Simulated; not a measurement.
# CuO3, PBE: a self-consistent calculation at fixed positions

Program: an electronic-structure code (development build), plane waves with its own PAW datasets. The system is an isolated atom, molecule or cluster in a periodic box.

## Input

Lengths are in Å, energies in eV and positions fractional. Keys for the starting density, mixing and convergence are left out.

```yaml
crystal:
  lattice:
    - [10.887526, 0.0, 0.0]
    - [0.0, 9.020098, 0.0]
    - [0.0, 0.0, 10.243594]
  atoms:
    - { symbol: Cu, position: [0.509780827, 0.491823239, 0.530249725], spin: 1 }
    - { symbol: O, position: [0.368044514, 0.444240678, 0.580380192] }
    - { symbol: O, position: [0.631955486, 0.479924928, 0.60881948] }
    - { symbol: O, position: [0.506245076, 0.555759322, 0.39118052] }
kpoints:
  mp_grid: { grid: [1, 1, 1], shift: [0.0, 0.0, 0.0] }
magnetization:
  spin_polarized: true
scf:
  occupations: { method: gaussian, width: 0.1992 }
hamiltonian:
  pseudopotentials: { kind: paw }
  xc: pbe
basis:
  ecutwfc: 420
```

## Result

- Free energy: -8315.4257 eV per cell, -2078.8564 eV per atom (its zero depends on the PAW datasets)
- Energy extrapolated to zero smearing: -8315.3902 eV per cell
- Valence electrons: 37
- k-points at the start of the run: 1
- Spin: collinear
- Total spin moment of the cell: about 2.7 μB

Electrons near each atom are the smooth valence density's integral over a sphere (radii in Å: Cu 1.40, O 0.95). The spheres may overlap, only waves up to 11 Å⁻¹ are summed, and the values aren't ionic charges. The spin moments are the program's own, from other spheres that don't overlap.

| Atom | Electrons | Spin moment, μB |
|---|---|---|
| Cu 1 | 21.55 | 0.51 |
| O 2 | 5.40 | 0.64 |
| O 3 | 5.57 | 0.48 |
| O 4 | 5.60 | 0.51 |

Long-wave Fourier components of the smooth valence density, as its integral over the cell times exp(-iG·r), in electrons:

| h k l | d, Å | Re | Im |
|---|---|---|---|
| 1 0 0 | 10.887 | -32.1 | 1.35 |
| 0 0 1 | 10.244 | -32.2 | 6.29 |
| 0 1 0 | 9.020 | -34.9 | -1.66 |
| 1 0 1 | 7.461 | 27.5 | -4.83 |
| 1 0 -1 | 7.461 | 28.9 | 3.21 |
| 1 1 0 | 6.946 | 29.4 | -0.77 |
| 1 -1 0 | 6.946 | 31.3 | -2.26 |
| 0 1 1 | 6.770 | 33.2 | -4.46 |
| 0 1 -1 | 6.770 | 27.5 | 7.71 |
| 1 1 1 | 5.749 | -27.4 | 3.78 |
| 1 1 -1 | 5.749 | -24.4 | -3.56 |
| 1 -1 1 | 5.749 | -24.5 | 6.11 |
| 1 -1 -1 | 5.749 | -30.7 | -2.44 |
| 2 0 0 | 5.444 | 21.2 | -2.51 |

This state isn't known to be the ground state.
